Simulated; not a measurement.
# SePt, HSE06: a self-consistent calculation at fixed positions

Program: an electronic-structure code (development build), plane waves with its own PAW datasets. The cell is a known structure type with other elements put in, then strained and with its atoms displaced. It was generated, and needn't be a real material.

## Input

Lengths are in Å, energies in eV and positions fractional. Keys for the starting density, mixing and convergence are left out.

```yaml
crystal:
  lattice:
    - [0.00253, 2.69255, 2.703596]
    - [2.771764, -0.022841, 2.728967]
    - [2.722792, 2.668949, 0.026131]
  atoms:
    - { symbol: Se, position: [0.537207, 0.485854, 0.507321] }
    - { symbol: Pt, position: [0.014607, 0.006227, 0.987222] }
kpoints:
  mp_grid: { grid: [4, 3, 4], shift: [0, 0, 0] }
magnetization:
  spin_polarized: false
scf:
  occupations: { method: fermi_dirac }
hamiltonian:
  pseudopotentials: { kind: paw }
  xc: hse06
basis:
  ecutwfc: 420
```

## Result

The hybrid ran on the mesh above. Its free energy and density were then corrected to a 6×6×6 mesh, by adding the change that a PBE run showed between the two meshes.

- Free energy: -17995.5855 eV per cell, -8997.7927 eV per atom (its zero depends on the PAW datasets)
- Valence electrons: 34
- k-points at the start of the run: 26
- Spin: not polarised

Electrons near each atom are the smooth valence density's integral over a sphere (radii in Å: Se 1.40, Pt 1.40). The spheres may overlap, only waves up to 11 Å⁻¹ are summed, and the values aren't ionic charges.

| Atom | Electrons |
|---|---|
| Se 1 | 14.97 |
| Pt 2 | 16.86 |

Long-wave Fourier components of the smooth valence density, as its integral over the cell times exp(-iG·r), in electrons:

| h k l | d, Å | Re | Im |
|---|---|---|---|
| 0 1 0 | 3.170 | 0.27 | -1.44 |
| 1 1 1 | 3.135 | 0.40 | 1.54 |
| 1 0 0 | 3.131 | 0.46 | 1.54 |
| 0 0 1 | 3.095 | 0.15 | 1.41 |
| 0 1 1 | 2.745 | 20.1 | 0.84 |
| 1 1 0 | 2.703 | 19.6 | -2.72 |
| 1 0 1 | 2.692 | 19.4 | -2.84 |
| 1 2 1 | 1.944 | 13.6 | -1.31 |
| 1 -1 0 | 1.939 | 13.2 | -2.70 |
| 1 0 -1 | 1.908 | 13.1 | -2.39 |
| 2 1 1 | 1.908 | 12.6 | -3.87 |
| 0 1 -1 | 1.907 | 13.1 | 0.29 |
| 1 1 2 | 1.906 | 13.1 | -1.55 |
| 0 2 1 | 1.667 | -1.94 | -0.85 |

This state isn't known to be the ground state.
